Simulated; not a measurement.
# CdSnNa2S4, BLYP with spin-orbit coupling: a self-consistent calculation at fixed positions

Program: an electronic-structure code (development build), plane waves with its own PAW datasets. The cell is strained, with displaced atoms. It was generated, and needn't be a real material.

## Input

Lengths are in Å, energies in eV and positions fractional. Keys for the starting density, mixing and convergence are left out.

```yaml
crystal:
  lattice:
    - [4.618524, 4.681695, 0.001112]
    - [4.616956, -4.68015, -0.020107]
    - [4.634373, -0.009758, -4.712425]
  atoms:
    - { symbol: Cd, position: [0.99848, 0.034363, 0.49994] }
    - { symbol: Sn, position: [0.224856, 0.741422, 0.037655] }
    - { symbol: Na, position: [0.820529, 0.221096, 0.99121] }
    - { symbol: Na, position: [0.537448, 0.493823, 0.500636] }
    - { symbol: S, position: [0.606733, 0.818165, 0.020677] }
    - { symbol: S, position: [0.173642, 0.41532, 0.9954] }
    - { symbol: S, position: [0.330557, 0.071091, 0.562126] }
    - { symbol: S, position: [0.949011, 0.649342, 0.450777] }
kpoints:
  mp_grid: { grid: [4, 4, 4], shift: [0.5, 0.0, 0.5] }
magnetization:
  noncollinear: true
  spin_orbit: true
scf:
  occupations: { method: cold, width: 0.2483 }
hamiltonian:
  pseudopotentials: { kind: paw_fr }
  xc: blyp
basis:
  ecutwfc: 420
```

## Result

- Free energy: -20926.5297 eV per cell, -2615.8162 eV per atom (its zero depends on the PAW datasets)
- Energy extrapolated to zero smearing: -20926.5297 eV per cell
- Valence electrons: 76
- k-points at the start of the run: 32
- Spin: spinor wavefunctions, with every site's spin moment under 0.01 μB

Electrons near each atom are the smooth valence density's integral over a sphere (radii in Å: Cd 1.40, Sn 1.40, Na 1.40, S 1.32). The spheres may overlap, only waves up to 11 Å⁻¹ are summed, and the values aren't ionic charges.

| Atom | Electrons |
|---|---|
| Cd 1 | 18.72 |
| Sn 2 | 12.59 |
| Na 3 | 8.23 |
| Na 4 | 8.36 |
| S 5 | 5.33 |
| S 6 | 5.42 |
| S 7 | 5.34 |
| S 8 | 5.54 |

Long-wave Fourier components of the smooth valence density, as the integral over the cell of the density times exp(-iG·r), in electrons:

| h k l | d, Å | Re | Im |
|---|---|---|---|
| 0 1 1 | 5.406 | -5.96 | 9.73 |
| 1 0 1 | 5.391 | -8.66 | -6.54 |
| 1 0 0 | 5.387 | 15.4 | -6.00 |
| 0 1 0 | 5.370 | 9.14 | 3.26 |
| 0 0 1 | 4.703 | -5.79 | -2.17 |
| 1 -1 0 | 4.681 | 6.38 | 5.11 |
| 1 1 1 | 4.618 | -5.16 | 3.48 |
| 1 -1 -1 | 3.325 | -32.8 | 11.9 |
| 1 -1 1 | 3.310 | -32.5 | 15.6 |
| 1 1 2 | 3.304 | 23.9 | -6.25 |
| 2 0 1 | 3.288 | -36.3 | -4.03 |
| 0 2 1 | 3.287 | -35.8 | 15.2 |
| 1 1 0 | 3.286 | 25.3 | -3.98 |
| 0 1 2 | 2.838 | 8.97 | -3.15 |

This state isn't known to be the ground state.
